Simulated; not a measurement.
# O7P2H4Cs2, r2SCAN: a self-consistent calculation at fixed positions

Program: an electronic-structure code (development build), plane waves with its own PAW datasets. The cell is a crystal's, with a point defect. It was generated, and needn't be a real material.

## Input

Lengths are in Å, energies in eV and positions fractional. Keys for the starting density, mixing and convergence are left out.

```yaml
crystal:
  lattice:
    - [0.039307, 5.547918, 3.509966]
    - [-0.011968, -5.545702, 3.506701]
    - [5.214346, 0.024837, -3.487948]
  atoms:
    - { symbol: O, position: [0.27522, 0.049084, 0.056008] }
    - { symbol: O, position: [0.991308, 0.22008, 0.943791] }
    - { symbol: O, position: [0.971875, 0.245293, 0.442747] }
    - { symbol: P, position: [0.999623, 0.99921, 0.996013] }
    - { symbol: P, position: [0.754433, 0.251021, 0.50093] }
    - { symbol: H, position: [0.277088, 0.915235, 0.914412] }
    - { symbol: H, position: [0.00273, 0.364305, 0.085557] }
    - { symbol: H, position: [0.115235, 0.251355, 0.585887] }
    - { symbol: H, position: [0.664593, 0.528511, 0.415302] }
    - { symbol: Cs, position: [0.515914, 0.515574, 0.99852] }
    - { symbol: Cs, position: [0.26651, 0.766272, 0.49902] }
    - { symbol: O, position: [0.975416, 0.035912, 0.232962] }
    - { symbol: O, position: [0.801438, 0.744055, 0.7723] }
    - { symbol: O, position: [0.49623, 0.051001, 0.269497] }
    - { symbol: O, position: [0.780414, 0.224019, 0.728129] }
kpoints:
  mp_grid: { grid: [4, 4, 4], shift: [0.0, 0.0, 0.0] }
magnetization:
  spin_polarized: true
scf:
  occupations: { method: fermi_dirac, width: 0.0133 }
hamiltonian:
  pseudopotentials: { kind: paw }
  xc: r2scan
total_charge: -1
basis:
  ecutwfc: 500
```

## Result

- Free energy: -16915.5058 eV per cell, -1127.7004 eV per atom (its zero depends on the PAW datasets)
- Energy extrapolated to zero smearing: -16915.5053 eV per cell
- Valence electrons: 75
- k-points at the start of the run: 36
- Spin: collinear
- Total spin moment of the cell: about 0.7 μB

Electrons near each atom are the smooth valence density's integral over a sphere (radii in Å: O 0.95, P 1.39, H 0.66, Cs 1.40). The spheres may overlap, only waves up to 11 Å⁻¹ are summed, and the values aren't ionic charges. The spin moments are the program's own, from other spheres that don't overlap.

| Atom | Electrons | Spin moment, μB |
|---|---|---|
| O 1 | 6.05 | 0.00 |
| O 2 | 6.07 | 0.01 |
| O 3 | 6.05 | 0.04 |
| P 4 | 10.03 | 0.00 |
| P 5 | 8.95 | 0.03 |
| H 6 | 0.88 | 0.00 |
| H 7 | 0.89 | 0.00 |
| H 8 | 0.84 | 0.02 |
| H 9 | 0.58 | 0.09 |
| Cs 10 | 6.77 | 0.01 |
| Cs 11 | 6.75 | 0.01 |
| O 12 | 6.06 | 0.02 |
| O 13 | 5.99 | 0.01 |
| O 14 | 6.04 | 0.02 |
| O 15 | 6.08 | 0.03 |

Long-wave Fourier components of the smooth valence density, as its integral over the cell times exp(-iG·r), in electrons:

| h k l | d, Å | Re | Im |
|---|---|---|---|
| 1 -1 0 | 5.547 | 0.88 | 5.38 |
| 0 0 1 | 5.228 | 4.76 | -1.94 |
| 1 0 0 | 5.185 | 10.2 | 5.12 |
| 0 1 0 | 5.160 | 14.8 | -13.0 |
| 0 1 -1 | 5.154 | 6.96 | 8.94 |
| 1 0 -1 | 5.133 | 9.61 | -6.84 |
| 1 -1 1 | 3.823 | 15.2 | -4.28 |
| 1 -1 -1 | 3.786 | 18.2 | -4.79 |
| 1 1 -1 | 3.508 | -0.33 | -4.40 |
| 2 -1 0 | 3.134 | 2.23 | 15.8 |
| 1 -2 1 | 3.126 | 8.11 | -9.39 |
| 1 -2 0 | 3.117 | -14.1 | -10.6 |
| 2 -1 -1 | 3.112 | -9.66 | 5.76 |
| 1 0 1 | 3.020 | -9.01 | -0.99 |

This state isn't known to be the ground state.
